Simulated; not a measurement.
# Au2Si2O6, revPBE: a self-consistent calculation at fixed positions

Program: an electronic-structure code (development build), plane waves with its own PAW datasets. The cell is a known structure type with other elements put in, at an estimated volume. It was generated, and needn't be a real material.

## Input

Lengths are in Å, energies in eV and positions fractional. Keys for the starting density, mixing and convergence are left out.

```yaml
crystal:
  lattice:
    - [4.927296, 0.0, 0.0]
    - [-2.463648, 4.26717, 0.0]
    - [-2.463648, 1.42239, 5.057405]
  atoms:
    - { symbol: Au, position: [0.0, 0.0, 0.0] }
    - { symbol: Au, position: [0.5, 0.5, 0.5] }
    - { symbol: Si, position: [0.25, 0.75, 0.75] }
    - { symbol: Si, position: [0.75, 0.25, 0.25] }
    - { symbol: O, position: [0.94096, 0.75, 0.75] }
    - { symbol: O, position: [0.25, 0.44096, 0.75] }
    - { symbol: O, position: [0.55904, 0.05904, 0.75] }
    - { symbol: O, position: [0.05904, 0.25, 0.25] }
    - { symbol: O, position: [0.75, 0.55904, 0.25] }
    - { symbol: O, position: [0.44096, 0.94096, 0.25] }
kpoints:
  mp_grid: { grid: [5, 5, 4], shift: [0.5, 0.5, 0.5] }
magnetization:
  spin_polarized: false
scf:
  occupations: { method: fermi_dirac }
  lower_state_search: "off"
hamiltonian:
  pseudopotentials: { kind: paw }
  xc: revpbe
basis:
  ecutwfc: 420
```

## Result

- Free energy: -30998.4605 eV per cell, -3099.8460 eV per atom (its zero depends on the PAW datasets)
- Energy extrapolated to zero smearing: -30998.3911 eV per cell
- Valence electrons: 82
- k-points at the start of the run: 30
- Spin: not polarised

Electrons near each atom are the smooth valence density's integral over a sphere (radii in Å: Au 1.40, Si 1.40, O 0.95). The spheres may overlap, only waves up to 11 Å⁻¹ are summed, and the values aren't ionic charges.

| Atom | Electrons |
|---|---|
| Au 1 | 18.17 |
| Au 2 | 18.17 |
| Si 3 | 7.63 |
| Si 4 | 7.63 |
| O 5 | 5.93 |
| O 6 | 5.93 |
| O 7 | 5.93 |
| O 8 | 5.93 |
| O 9 | 5.93 |
| O 10 | 5.93 |

Long-wave Fourier components of the smooth valence density, as its integral over the cell times exp(-iG·r), in electrons:

| h k l | d, Å | Re | Im |
|---|---|---|---|
| 0 1 1 | 3.719 | 21.5 | 0.00 |
| 1 0 -1 | 3.719 | 21.5 | 0.00 |
| 1 -1 0 | 3.719 | 21.5 | 0.00 |
| 0 1 -1 | 2.835 | 26.4 | 0.00 |
| 1 0 1 | 2.835 | 26.4 | 0.00 |
| 1 -1 -2 | 2.835 | 26.4 | 0.00 |
| 0 0 2 | 2.529 | -5.33 | 0.00 |
| 1 1 0 | 2.464 | 8.61 | 0.00 |
| 1 -2 -1 | 2.464 | 8.61 | 0.00 |
| 2 -1 -1 | 2.464 | 8.61 | 0.00 |
| 1 1 1 | 2.215 | -17.6 | 0.00 |
| 1 1 -1 | 2.215 | 17.6 | 0.00 |
| 1 -2 0 | 2.215 | -17.6 | 0.00 |
| 1 -2 -2 | 2.215 | 17.6 | 0.00 |

This state isn't known to be the ground state.
